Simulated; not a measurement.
# Bi2Te2S, r2SCAN: a self-consistent calculation at fixed positions

Program: an electronic-structure code (development build), plane waves with its own PAW datasets. The cell is strained, with displaced atoms. It was generated, and needn't be a real material.

## Input

Lengths are in Å, energies in eV and positions fractional. Keys for the starting density, mixing and convergence are left out.

```yaml
crystal:
  lattice:
    - [0.890931, -4.16399, 0.006058]
    - [0.909664, -1.977216, -3.664004]
    - [9.403791, 4.192222, -0.041317]
  atoms:
    - { symbol: Bi, position: [0.790041, 0.618735, 0.178221] }
    - { symbol: Bi, position: [0.221777, 0.395052, 0.82935] }
    - { symbol: Te, position: [0.564891, 0.250749, 0.356848] }
    - { symbol: Te, position: [0.42489, 0.726228, 0.643349] }
    - { symbol: S, position: [0.007813, 0.982816, 0.999002] }
kpoints:
  mp_grid: { grid: [5, 5, 2], shift: [0.0, 0.5, 0.0] }
magnetization:
  spin_polarized: false
scf:
  occupations: { method: gaussian, width: 0.0614 }
  lower_state_search: "off"
hamiltonian:
  pseudopotentials: { kind: paw }
  xc: r2scan
basis:
  ecutwfc: 500
```

## Result

- Free energy: -39718.9754 eV per cell, -7943.7951 eV per atom (its zero depends on the PAW datasets)
- Energy extrapolated to zero smearing: -39718.9754 eV per cell
- Valence electrons: 68
- k-points at the start of the run: 26
- Spin: not polarised

Electrons near each atom are the smooth valence density's integral over a sphere (radii in Å: Bi 1.40, Te 1.40, S 1.32). The spheres may overlap, only waves up to 11 Å⁻¹ are summed, and the values aren't ionic charges.

| Atom | Electrons |
|---|---|
| Bi 1 | 12.65 |
| Bi 2 | 12.65 |
| Te 3 | 14.06 |
| Te 4 | 14.07 |
| S 5 | 5.23 |

Long-wave Fourier components of the smooth valence density, as the integral over the cell of the density times exp(-iG·r), in electrons:

| h k l | d, Å | Re | Im |
|---|---|---|---|
| 0 0 1 | 9.984 | -0.47 | -0.24 |
| 0 0 2 | 4.992 | -14.7 | 0.66 |
| 1 0 -1 | 3.669 | -6.05 | 0.16 |
| 0 1 0 | 3.665 | -12.5 | 0.86 |
| 1 1 0 | 3.660 | -0.68 | 2.50 |
| 0 1 1 | 3.598 | -8.20 | -1.00 |
| 1 0 0 | 3.583 | -12.2 | -0.93 |
| 1 1 -1 | 3.575 | -14.5 | -2.24 |
| 0 0 3 | 3.328 | 4.51 | 1.25 |
| 1 0 -2 | 3.320 | -0.13 | 0.06 |
| 1 1 1 | 3.314 | -4.81 | 2.63 |
| 0 1 -1 | 3.302 | 3.92 | 1.85 |
| 0 1 2 | 3.161 | 38.2 | 0.28 |
| 1 0 1 | 3.138 | 36.1 | -0.53 |

This state isn't known to be the ground state.
